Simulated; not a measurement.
# Tm2Cl4, PBE +U: a self-consistent calculation at fixed positions

Program: an electronic-structure code (development build), plane waves with its own PAW datasets. The cell is a known structure type with other elements put in, at an estimated volume. It was generated, and needn't be a real material.

## Input

Lengths are in Å, energies in eV and positions fractional. Keys for the starting density, mixing and convergence are left out.

```yaml
crystal:
  lattice:
    - [3.32185741, 3.32185741, 0.0]
    - [-3.32185741, 3.32185741, 0.0]
    - [0.0, 0.0, 6.64371482]
  atoms:
    - { symbol: Tm, position: [0.0, 0.0, 0.0], spin: 1.0 }
    - { symbol: Tm, position: [0.5, 0.5, 0.5], spin: 1.0 }
    - { symbol: Cl, position: [0.5, 0.0, 0.25] }
    - { symbol: Cl, position: [0.0, 0.5, 0.75] }
    - { symbol: Cl, position: [0.5, 0.0, 0.75] }
    - { symbol: Cl, position: [0.0, 0.5, 0.25] }
kpoints:
  mp_grid: { grid: [4, 4, 3], shift: [0.5, 0.5, 0.0] }
magnetization:
  spin_polarized: true
scf:
  occupations: { method: fermi_dirac }
hamiltonian:
  pseudopotentials: { kind: paw }
  xc: pbe
  hubbard:
    projectors: all-electron-ortho-atomic
    sites: [{ species: Tm, l: f, u_eff: 2.56 }]
basis:
  ecutwfc: 420
```

## Result

- Free energy: -30154.1623 eV per cell, -5025.6937 eV per atom (its zero depends on the PAW datasets)
- Energy extrapolated to zero smearing: -30154.1620 eV per cell
- Valence electrons: 74
- k-points at the start of the run: 6
- Spin: collinear
- Total spin moment of the cell: about 2.0 μB

Electrons near each atom are the smooth valence density's integral over a sphere (radii in Å: Tm 1.40, Cl 1.28). The spheres may overlap, only waves up to 11 Å⁻¹ are summed, and the values aren't ionic charges. The spin moments are the program's own, from other spheres that don't overlap.

| Atom | Electrons | Spin moment, μB |
|---|---|---|
| Tm 1 | 20.86 | 1.01 |
| Tm 2 | 20.86 | 1.01 |
| Cl 3 | 6.29 | 0.00 |
| Cl 4 | 6.29 | 0.00 |
| Cl 5 | 6.29 | 0.00 |
| Cl 6 | 6.29 | 0.00 |

Long-wave Fourier components of the smooth valence density, as the integral over the cell of the density times exp(-iG·r), in electrons:

| h k l | d, Å | Re | Im |
|---|---|---|---|
| 0 1 1 | 3.836 | 35.7 | 0.00 |
| 0 1 -1 | 3.836 | 35.7 | 0.00 |
| 1 0 1 | 3.836 | 35.7 | 0.00 |
| 1 0 -1 | 3.836 | 35.7 | 0.00 |
| 1 1 0 | 3.322 | 17.3 | 0.00 |
| 0 0 2 | 3.322 | 17.3 | 0.00 |
| 1 -1 0 | 3.322 | 17.3 | 0.00 |
| 0 2 0 | 2.349 | 36.1 | 0.00 |
| 1 1 2 | 2.349 | 36.1 | 0.00 |
| 1 1 -2 | 2.349 | 36.1 | 0.00 |
| 1 -1 2 | 2.349 | 36.1 | 0.00 |
| 1 -1 -2 | 2.349 | 36.1 | 0.00 |
| 2 0 0 | 2.349 | 36.1 | 0.00 |
| 1 2 1 | 2.003 | 23.6 | 0.00 |

This state isn't known to be the ground state. An open f shell has many self-consistent states, and a run often ends in a higher one.
